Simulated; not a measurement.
# CY2, r2SCAN: a self-consistent calculation at fixed positions

Program: an electronic-structure code (development build), plane waves with its own PAW datasets. The cell is a slab in vacuum. It was generated, and needn't be a real material.

## Input

Lengths are in Å, energies in eV and positions fractional. Keys for the starting density, mixing and convergence are left out.

```yaml
crystal:
  lattice:
    - [6.32756, 0.0, 0.0]
    - [-1.004925, 3.482087, 0.0]
    - [0.0, 0.0, 14.99074]
  atoms:
    - { symbol: C, position: [0.986468, 0.069572, 0.023659] }
    - { symbol: "Y", position: [0.736773, 0.449994, 0.075564] }
    - { symbol: "Y", position: [0.148186, 0.136259, 0.18328] }
kpoints:
  mp_grid: { grid: [3, 5, 1], shift: [0.5, 0.0, 0.0] }
magnetization:
  spin_polarized: false
scf:
  occupations: { method: gaussian, width: 0.1624 }
  lower_state_search: "off"
hamiltonian:
  pseudopotentials: { kind: paw }
  xc: r2scan
basis:
  ecutwfc: 500
```

## Result

- Free energy: -7965.8940 eV per cell, -2655.2980 eV per atom (its zero depends on the PAW datasets)
- Energy extrapolated to zero smearing: -7965.8594 eV per cell
- Valence electrons: 26
- k-points at the start of the run: 8
- Spin: not polarised

Electrons near each atom are the smooth valence density's integral over a sphere (radii in Å: C 1.06, Y 1.40). The spheres may overlap, only waves up to 11 Å⁻¹ are summed, and the values aren't ionic charges.

| Atom | Electrons |
|---|---|
| C 1 | 3.30 |
| Y 2 | 8.79 |
| Y 3 | 8.77 |

Long-wave Fourier components of the smooth valence density, as its integral over the cell times exp(-iG·r), in electrons:

| h k l | d, Å | Re | Im |
|---|---|---|---|
| 0 0 1 | 14.991 | 17.7 | -15.0 |
| 0 0 2 | 7.495 | 2.81 | -15.8 |
| 1 0 0 | 6.079 | 8.35 | 2.05 |
| 1 0 1 | 5.634 | 3.09 | 0.13 |
| 1 0 -1 | 5.634 | 7.37 | 9.68 |
| 0 0 3 | 4.997 | -3.53 | -6.94 |
| 1 0 2 | 4.722 | 1.70 | 4.69 |
| 1 0 -2 | 4.722 | -1.72 | 12.6 |
| 1 0 3 | 3.860 | 7.14 | 6.63 |
| 1 0 -3 | 3.860 | -9.46 | 5.89 |
| 0 0 4 | 3.748 | -0.56 | -1.25 |
| 0 1 0 | 3.482 | 0.77 | -7.32 |
| 1 -1 0 | 3.464 | 6.80 | -4.69 |
| 0 1 1 | 3.392 | -5.76 | -5.71 |

This state isn't known to be the ground state.
